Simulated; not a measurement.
# Be2Cu2, a composed functional: a self-consistent calculation at fixed positions

Program: an electronic-structure code (development build), plane waves with its own PAW datasets. The cell is strained, with displaced atoms. It was generated, and needn't be a real material.

## Input

Lengths are in Å, energies in eV and positions fractional. Keys for the starting density, mixing and convergence are left out.

```yaml
crystal:
  lattice:
    - [2.645524, -0.048437, -2.638639]
    - [-0.016846, 2.712861, 0.031591]
    - [2.768274, 0.014745, 2.76139]
  atoms:
    - { symbol: Be, position: [0.993482, 0.011499, 0.034161] }
    - { symbol: Be, position: [0.51689, 0.99269, 0.521723] }
    - { symbol: Cu, position: [0.018321, 0.472634, 0.52319] }
    - { symbol: Cu, position: [0.485741, 0.506253, 0.999847] }
kpoints:
  mp_grid: { grid: [4, 5, 3], shift: [0, 0, 0] }
magnetization:
  spin_polarized: false
scf:
  occupations: { method: cold, width: 0.0876 }
hamiltonian:
  pseudopotentials: { kind: paw }
  xc: { exchange: pbe, correlation: pbe, exx: { coeff: 0.449 } }
basis:
  ecutwfc: 420
```

## Result

The hybrid ran on the mesh above. Its free energy and density were then corrected to a 5×7×5 mesh, by adding the change that a PBE run showed between the two meshes.

- Free energy: -13433.5547 eV per cell, -3358.3887 eV per atom (its zero depends on the PAW datasets)
- Valence electrons: 42
- k-points at the start of the run: 31
- Spin: not polarised

Electrons near each atom are the smooth valence density's integral over a sphere (radii in Å: Be 1.31, Cu 1.40). The spheres may overlap, only waves up to 11 Å⁻¹ are summed, and the values aren't ionic charges.

| Atom | Electrons |
|---|---|
| Be 1 | 2.09 |
| Be 2 | 2.09 |
| Cu 3 | 19.03 |
| Cu 4 | 19.03 |

Long-wave Fourier components of the smooth valence density, as the integral over the cell of the density times exp(-iG·r), in electrons:

| h k l | d, Å | Re | Im |
|---|---|---|---|
| 0 0 1 | 3.910 | 0.16 | 2.29 |
| 1 0 0 | 3.736 | -0.04 | -3.13 |
| 0 1 0 | 2.712 | -26.8 | -1.87 |
| 1 0 1 | 2.705 | -26.5 | 2.14 |
| 1 0 -1 | 2.697 | -26.9 | -1.53 |
| 0 1 1 | 2.236 | 0.00 | 0.78 |
| 1 -1 0 | 2.222 | 0.41 | 5.13 |
| 0 1 -1 | 2.220 | -0.61 | 4.35 |
| 1 1 0 | 2.168 | 0.01 | -0.09 |
| 0 0 2 | 1.955 | 21.9 | -3.21 |
| 1 -1 -1 | 1.936 | 22.0 | -0.15 |
| 1 -1 1 | 1.928 | 21.0 | -3.21 |
| 1 1 1 | 1.903 | 21.8 | -0.41 |
| 1 1 -1 | 1.890 | 21.5 | 2.72 |

This state isn't known to be the ground state.
